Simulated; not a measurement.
# Pd2H8Rb4, a composed functional: a self-consistent calculation at fixed positions

Program: an electronic-structure code (development build), plane waves with its own PAW datasets. The cell is strained, with displaced atoms. It was generated, and needn't be a real material.

## Input

Lengths are in Å, energies in eV and positions fractional. Keys for the starting density, mixing and convergence are left out.

```yaml
crystal:
  lattice:
    - [5.822488, 0.040498, -0.002157]
    - [0.040498, 5.918268, 0.049237]
    - [-0.003145, 0.07178, 8.475188]
  atoms:
    - { symbol: Pd, position: [0.005625, 0.978648, 0.004658] }
    - { symbol: Pd, position: [0.467643, 0.52747, 0.509477] }
    - { symbol: H, position: [0.185131, 0.19717, 0.000375] }
    - { symbol: H, position: [0.235771, 0.733418, 0.494229] }
    - { symbol: H, position: [0.782562, 0.75122, 0.02082] }
    - { symbol: H, position: [0.71501, 0.287999, 0.507988] }
    - { symbol: H, position: [0.024511, 0.017021, 0.223866] }
    - { symbol: H, position: [0.510257, 0.510016, 0.700689] }
    - { symbol: H, position: [0.527068, 0.473344, 0.310918] }
    - { symbol: H, position: [0.028005, 0.029999, 0.803684] }
    - { symbol: Rb, position: [0.00397, 0.512992, 0.249491] }
    - { symbol: Rb, position: [0.013335, 0.497044, 0.741855] }
    - { symbol: Rb, position: [0.503944, 0.007527, 0.25897] }
    - { symbol: Rb, position: [0.472112, 0.019633, 0.729137] }
kpoints:
  mp_grid: { grid: [3, 3, 2], shift: [0.0, 0.5, 0.5] }
magnetization:
  spin_polarized: false
scf:
  occupations: { method: fermi_dirac }
  lower_state_search: "off"
hamiltonian:
  pseudopotentials: { kind: paw }
  xc:
    exchange: { pbe: { weight: 1.0, kappa: 0.88, mu: 0.1282 } }
    correlation: pbesol
basis:
  ecutwfc: 420
```

## Result

- Free energy: -26831.0410 eV per cell, -1916.5029 eV per atom (its zero depends on the PAW datasets)
- Energy extrapolated to zero smearing: -26831.0410 eV per cell
- Valence electrons: 80
- k-points at the start of the run: 9
- Spin: not polarised

Electrons near each atom are the smooth valence density's integral over a sphere (radii in Å: Pd 1.40, H 0.66, Rb 1.40). The spheres may overlap, only waves up to 11 Å⁻¹ are summed, and the values aren't ionic charges.

| Atom | Electrons |
|---|---|
| Pd 1 | 17.37 |
| Pd 2 | 17.40 |
| H 3 | 0.64 |
| H 4 | 0.61 |
| H 5 | 0.60 |
| H 6 | 0.56 |
| H 7 | 0.59 |
| H 8 | 0.67 |
| H 9 | 0.63 |
| H 10 | 0.63 |
| Rb 11 | 7.47 |
| Rb 12 | 7.47 |
| Rb 13 | 7.46 |
| Rb 14 | 7.46 |

Long-wave Fourier components of the smooth valence density, as its integral over the cell times exp(-iG·r), in electrons:

| h k l | d, Å | Re | Im |
|---|---|---|---|
| 0 0 1 | 8.474 | -1.99 | 0.29 |
| 0 1 0 | 5.917 | 0.03 | 3.94 |
| 1 0 0 | 5.822 | 0.87 | -5.63 |
| 0 1 1 | 4.890 | 31.9 | -1.95 |
| 0 1 -1 | 4.814 | 29.6 | 1.11 |
| 1 0 -1 | 4.801 | 30.5 | 4.01 |
| 1 0 1 | 4.797 | 34.4 | 1.33 |
| 0 0 2 | 4.237 | 5.87 | -3.92 |
| 1 1 0 | 4.179 | 9.05 | 2.05 |
| 1 -1 0 | 4.122 | 8.04 | 0.50 |
| 1 1 1 | 3.765 | -1.08 | 0.75 |
| 1 1 -1 | 3.732 | -3.21 | -0.27 |
| 1 -1 -1 | 3.725 | 5.23 | -7.23 |
| 1 -1 1 | 3.689 | 5.04 | -6.11 |

This state isn't known to be the ground state.
